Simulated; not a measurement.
# Rb2OsBr6, PBE: a self-consistent calculation at fixed positions

Program: an electronic-structure code (development build), plane waves with its own PAW datasets. The cell is a known structure type with other elements put in, at an estimated volume. It was generated, and needn't be a real material.

## Input

Lengths are in Å, energies in eV and positions fractional. Keys for the starting density, mixing and convergence are left out.

```yaml
crystal:
  lattice:
    - [0.0, 5.223308, 5.223308]
    - [5.223308, 0.0, 5.223308]
    - [5.223308, 5.223308, 0.0]
  atoms:
    - { symbol: Rb, position: [0.25, 0.25, 0.25] }
    - { symbol: Rb, position: [0.75, 0.75, 0.75] }
    - { symbol: Os, position: [0.0, 0.0, 0.0] }
    - { symbol: Br, position: [0.756, 0.244, 0.244] }
    - { symbol: Br, position: [0.244, 0.756, 0.244] }
    - { symbol: Br, position: [0.244, 0.756, 0.756] }
    - { symbol: Br, position: [0.756, 0.244, 0.756] }
    - { symbol: Br, position: [0.244, 0.244, 0.756] }
    - { symbol: Br, position: [0.756, 0.756, 0.244] }
kpoints:
  mp_grid: { grid: [3, 3, 3], shift: [0.0, 0.0, 0.0] }
magnetization:
  spin_polarized: false
scf:
  occupations: { method: fermi_dirac }
  lower_state_search: "off"
hamiltonian:
  pseudopotentials: { kind: paw }
  xc: pbe
basis:
  ecutwfc: 420
```

## Result

- Free energy: -34626.3784 eV per cell, -3847.3754 eV per atom (its zero depends on the PAW datasets)
- Energy extrapolated to zero smearing: -34626.2412 eV per cell
- Valence electrons: 76
- k-points at the start of the run: 4
- Spin: not polarised

Electrons near each atom are the smooth valence density's integral over a sphere (radii in Å: Rb 1.40, Os 1.40, Br 1.40). The spheres may overlap, only waves up to 11 Å⁻¹ are summed, and the values aren't ionic charges.

| Atom | Electrons |
|---|---|
| Rb 1 | 7.44 |
| Rb 2 | 7.44 |
| Os 3 | 14.58 |
| Br 4 | 6.08 |
| Br 5 | 6.08 |
| Br 6 | 6.08 |
| Br 7 | 6.08 |
| Br 8 | 6.08 |
| Br 9 | 6.08 |

Long-wave Fourier components of the smooth valence density, as its integral over the cell times exp(-iG·r), in electrons:

| h k l | d, Å | Re | Im |
|---|---|---|---|
| 0 1 0 | 6.031 | 14.9 | 0.00 |
| 1 0 0 | 6.031 | 14.9 | 0.00 |
| 0 0 1 | 6.031 | 14.9 | 0.00 |
| 1 1 1 | 6.031 | 14.9 | 0.00 |
| 0 1 1 | 5.223 | 10.2 | 0.00 |
| 1 0 1 | 5.223 | 10.2 | 0.00 |
| 1 1 0 | 5.223 | 10.2 | 0.00 |
| 1 -1 0 | 3.693 | 13.2 | 0.00 |
| 1 2 1 | 3.693 | 13.2 | 0.00 |
| 2 1 1 | 3.693 | 13.2 | 0.00 |
| 0 1 -1 | 3.693 | 13.2 | 0.00 |
| 1 0 -1 | 3.693 | 13.2 | 0.00 |
| 1 1 2 | 3.693 | 13.2 | 0.00 |
| 0 2 1 | 3.150 | 9.19 | 0.00 |

This state isn't known to be the ground state.
